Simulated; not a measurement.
# Tl3Se3As, HSE06: a self-consistent calculation at fixed positions

Program: an electronic-structure code (development build), plane waves with its own PAW datasets. The cell matches entry 1527527 of the Crystallography Open Database, at 1.011 times its volume per atom.

## Input

Lengths are in Å, energies in eV and positions fractional. Keys for the starting density, mixing and convergence are left out.

```yaml
crystal:
  lattice:
    - [4.953317, 2.859795, 2.373447]
    - [-4.953317, 2.859795, 2.373447]
    - [0.0, -5.719601, 2.373447]
  atoms:
    - { symbol: Tl, position: [0.2052, 0.2052, 0.5896] }
    - { symbol: Tl, position: [0.5896, 0.2052, 0.2052] }
    - { symbol: Tl, position: [0.2052, 0.5896, 0.2052] }
    - { symbol: Se, position: [0.6532, 0.6532, 0.0376] }
    - { symbol: Se, position: [0.0376, 0.6532, 0.6532] }
    - { symbol: Se, position: [0.6532, 0.0376, 0.6532] }
    - { symbol: As, position: [0.745, 0.745, 0.745] }
kpoints:
  mp_grid: { grid: [2, 2, 2], shift: [0, 0, 0] }
magnetization:
  spin_polarized: false
scf:
  occupations: { method: fermi_dirac }
hamiltonian:
  pseudopotentials: { kind: paw }
  xc: hse06
basis:
  ecutwfc: 420
```

## Result

The hybrid ran on the mesh above. Its free energy and density were then corrected to a 4×4×4 mesh, by adding the change that a PBE run showed between the two meshes.

- Free energy: -55612.0816 eV per cell, -7944.5831 eV per atom (its zero depends on the PAW datasets)
- Valence electrons: 102
- k-points at the start of the run: 4
- Spin: not polarised

Electrons near each atom are the smooth valence density's integral over a sphere (radii in Å: Tl 1.40, Se 1.40, As 1.40). The spheres may overlap, only waves up to 11 Å⁻¹ are summed, and the values aren't ionic charges.

| Atom | Electrons |
|---|---|
| Tl 1 | 11.16 |
| Tl 2 | 11.16 |
| Tl 3 | 11.16 |
| Se 4 | 15.10 |
| Se 5 | 15.10 |
| Se 6 | 15.10 |
| As 7 | 14.52 |

Long-wave Fourier components of the smooth valence density, as its integral over the cell times exp(-iG·r), in electrons:

| h k l | d, Å | Re | Im |
|---|---|---|---|
| 0 0 1 | 5.479 | -5.86 | 18.3 |
| 1 0 0 | 5.479 | -5.86 | 18.3 |
| 0 1 0 | 5.479 | -5.86 | 18.3 |
| 0 1 -1 | 4.953 | 0.84 | 0.00 |
| 1 0 -1 | 4.953 | 0.84 | 0.00 |
| 1 -1 0 | 4.953 | 0.84 | 0.00 |
| 1 1 -1 | 3.674 | 11.3 | 9.65 |
| 1 -1 1 | 3.674 | 11.3 | 9.65 |
| 1 -1 -1 | 3.674 | 11.3 | -9.65 |
| 1 0 1 | 3.288 | -25.0 | 20.4 |
| 0 1 1 | 3.288 | -25.0 | 20.4 |
| 1 1 0 | 3.288 | -25.0 | 20.4 |
| 0 1 -2 | 2.951 | -5.81 | -3.56 |
| 0 2 -1 | 2.951 | -5.81 | 3.56 |

This state isn't known to be the ground state.
